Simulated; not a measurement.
# Li4O6Pr2, PBE: a self-consistent calculation at fixed positions

Program: an electronic-structure code (development build), plane waves with its own PAW datasets. The cell is disordered. It was generated, and needn't be a real material.

## Input

Lengths are in Å, energies in eV and positions fractional. Keys for the starting density, mixing and convergence are left out.

```yaml
crystal:
  lattice:
    - [5.939351, 1.081185, -0.34805]
    - [-1.010273, 6.082587, 0.037035]
    - [0.441816, 0.772523, 4.462171]
  atoms:
    - { symbol: Li, position: [0.000473, 0.613796, 0.282069] }
    - { symbol: Li, position: [0.502273, 0.954237, 0.172978] }
    - { symbol: Li, position: [0.730754, 0.926023, 0.705076] }
    - { symbol: Li, position: [0.299763, 0.308231, 0.076611] }
    - { symbol: O, position: [0.830536, 0.049993, 0.107682] }
    - { symbol: O, position: [0.999408, 0.216248, 0.312096] }
    - { symbol: O, position: [0.379609, 0.58873, 0.258791] }
    - { symbol: O, position: [0.260251, 0.244728, 0.640892] }
    - { symbol: O, position: [0.017171, 0.085797, 0.806627] }
    - { symbol: O, position: [0.991996, 0.936166, 0.376541] }
    - { symbol: Pr, position: [0.751675, 0.436624, 0.838132] }
    - { symbol: Pr, position: [0.272204, 0.755372, 0.732964] }
kpoints:
  mp_grid: { grid: [3, 3, 4], shift: [0.5, 0.5, 0.5] }
magnetization:
  spin_polarized: false
scf:
  occupations: { method: fermi_dirac }
  lower_state_search: "off"
hamiltonian:
  pseudopotentials: { kind: paw }
  xc: pbe
basis:
  ecutwfc: 420
```

## Result

- Free energy: -18080.3385 eV per cell, -1506.6949 eV per atom (its zero depends on the PAW datasets)
- Energy extrapolated to zero smearing: -18079.8399 eV per cell
- Valence electrons: 74
- k-points at the start of the run: 18
- Spin: not polarised

Electrons near each atom are the smooth valence density's integral over a sphere (radii in Å: Li 1.40, O 0.95, Pr 1.40). The spheres may overlap, only waves up to 11 Å⁻¹ are summed, and the values aren't ionic charges.

| Atom | Electrons |
|---|---|
| Li 1 | 2.89 |
| Li 2 | 2.77 |
| Li 3 | 3.01 |
| Li 4 | 3.03 |
| O 5 | 5.51 |
| O 6 | 5.43 |
| O 7 | 5.50 |
| O 8 | 5.37 |
| O 9 | 5.45 |
| O 10 | 5.52 |
| Pr 11 | 10.40 |
| Pr 12 | 10.44 |

Long-wave Fourier components of the smooth valence density, as its integral over the cell times exp(-iG·r), in electrons:

| h k l | d, Å | Re | Im |
|---|---|---|---|
| 0 1 0 | 6.089 | 4.57 | -3.08 |
| 1 0 0 | 6.032 | 12.6 | -4.76 |
| 0 0 1 | 4.483 | 2.03 | 4.61 |
| 1 1 0 | 4.295 | 17.9 | -6.01 |
| 1 -1 0 | 4.276 | 5.96 | 9.98 |
| 0 1 1 | 3.915 | -2.20 | -5.21 |
| 1 0 1 | 3.721 | -1.33 | 6.03 |
| 1 0 -1 | 3.487 | -4.74 | 10.7 |
| 1 1 1 | 3.381 | 10.9 | -1.01 |
| 0 1 -1 | 3.367 | -1.92 | -0.94 |
| 1 -1 -1 | 3.195 | -14.7 | 4.19 |
| 0 2 0 | 3.045 | 1.65 | -2.93 |
| 2 0 0 | 3.016 | -4.11 | 10.5 |
| 1 -1 1 | 3.003 | 6.28 | -2.16 |

This state isn't known to be the ground state.
